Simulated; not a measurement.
# Pd12In6, PBE: a self-consistent calculation at fixed positions

Program: an electronic-structure code (development build), plane waves with its own PAW datasets. The cell is a slab in vacuum. It was generated, and needn't be a real material.

## Input

Lengths are in Å, energies in eV and positions fractional. Keys for the starting density, mixing and convergence are left out.

```yaml
crystal:
  lattice:
    - [4.55165, 0.0, 0.0]
    - [0.068905, 5.272207, 0.0]
    - [0.0, 0.0, 22.288362]
  atoms:
    - { symbol: Pd, position: [0.405444, 0.785597, 0.084257] }
    - { symbol: Pd, position: [0.853777, 0.719899, 0.258819] }
    - { symbol: Pd, position: [0.34004, 0.731996, 0.437959] }
    - { symbol: Pd, position: [0.920134, 0.226463, 0.14753] }
    - { symbol: Pd, position: [0.354476, 0.210241, 0.322865] }
    - { symbol: Pd, position: [0.854581, 0.169501, 0.496598] }
    - { symbol: Pd, position: [0.940469, 0.954477, 0.034786] }
    - { symbol: Pd, position: [0.396758, 0.988243, 0.204136] }
    - { symbol: Pd, position: [0.883855, 0.989758, 0.369503] }
    - { symbol: Pd, position: [0.938551, 0.477861, 0.024146] }
    - { symbol: Pd, position: [0.36905, 0.48184, 0.206196] }
    - { symbol: Pd, position: [0.841406, 0.468898, 0.383966] }
    - { symbol: In, position: [0.421412, 0.222935, 0.088869] }
    - { symbol: In, position: [0.882058, 0.230521, 0.270829] }
    - { symbol: In, position: [0.333339, 0.210376, 0.436624] }
    - { symbol: In, position: [0.91013, 0.75535, 0.148411] }
    - { symbol: In, position: [0.362093, 0.71085, 0.325276] }
    - { symbol: In, position: [0.823588, 0.732583, 0.503832] }
kpoints:
  mp_grid: { grid: [4, 4, 1], shift: [0.5, 0.5, 0.0] }
magnetization:
  spin_polarized: false
scf:
  occupations: { method: fermi_dirac }
  lower_state_search: "off"
hamiltonian:
  pseudopotentials: { kind: paw }
  xc: pbe
basis:
  ecutwfc: 420
```

## Result

- Free energy: -117262.1894 eV per cell, -6514.5661 eV per atom (its zero depends on the PAW datasets)
- Energy extrapolated to zero smearing: -117262.0571 eV per cell
- Valence electrons: 294
- k-points at the start of the run: 8
- Spin: not polarised

Electrons near each atom are the smooth valence density's integral over a sphere (radii in Å: Pd 1.40, In 1.40). The spheres may overlap, only waves up to 11 Å⁻¹ are summed, and the values aren't ionic charges.

| Atom | Electrons |
|---|---|
| Pd 1 | 17.52 |
| Pd 2 | 17.53 |
| Pd 3 | 17.47 |
| Pd 4 | 17.50 |
| Pd 5 | 17.65 |
| Pd 6 | 17.41 |
| Pd 7 | 17.33 |
| Pd 8 | 17.42 |
| Pd 9 | 17.52 |
| Pd 10 | 17.13 |
| Pd 11 | 17.37 |
| Pd 12 | 17.38 |
| In 13 | 11.76 |
| In 14 | 11.84 |
| In 15 | 11.74 |
| In 16 | 11.79 |
| In 17 | 11.74 |
| In 18 | 11.62 |

Long-wave Fourier components of the smooth valence density, as its integral over the cell times exp(-iG·r), in electrons:

| h k l | d, Å | Re | Im |
|---|---|---|---|
| 0 0 1 | 22.288 | -11.3 | -176 |
| 0 0 2 | 11.144 | 12.9 | -1.13 |
| 0 0 3 | 7.429 | -6.24 | -51.8 |
| 0 0 4 | 5.572 | 12.1 | -6.24 |
| 0 1 0 | 5.272 | 14.6 | 1.56 |
| 0 1 1 | 5.131 | -2.37 | -1.25 |
| 0 1 -1 | 5.131 | -0.18 | 12.5 |
| 0 1 2 | 4.766 | 9.68 | -1.88 |
| 0 1 -2 | 4.766 | 1.40 | 11.5 |
| 1 0 0 | 4.551 | 26.3 | 11.5 |
| 1 0 1 | 4.459 | 0.95 | -9.68 |
| 1 0 -1 | 4.459 | 11.0 | -6.95 |
| 0 0 5 | 4.458 | 0.83 | -23.0 |
| 0 1 3 | 4.300 | -4.48 | -7.21 |

This state isn't known to be the ground state.
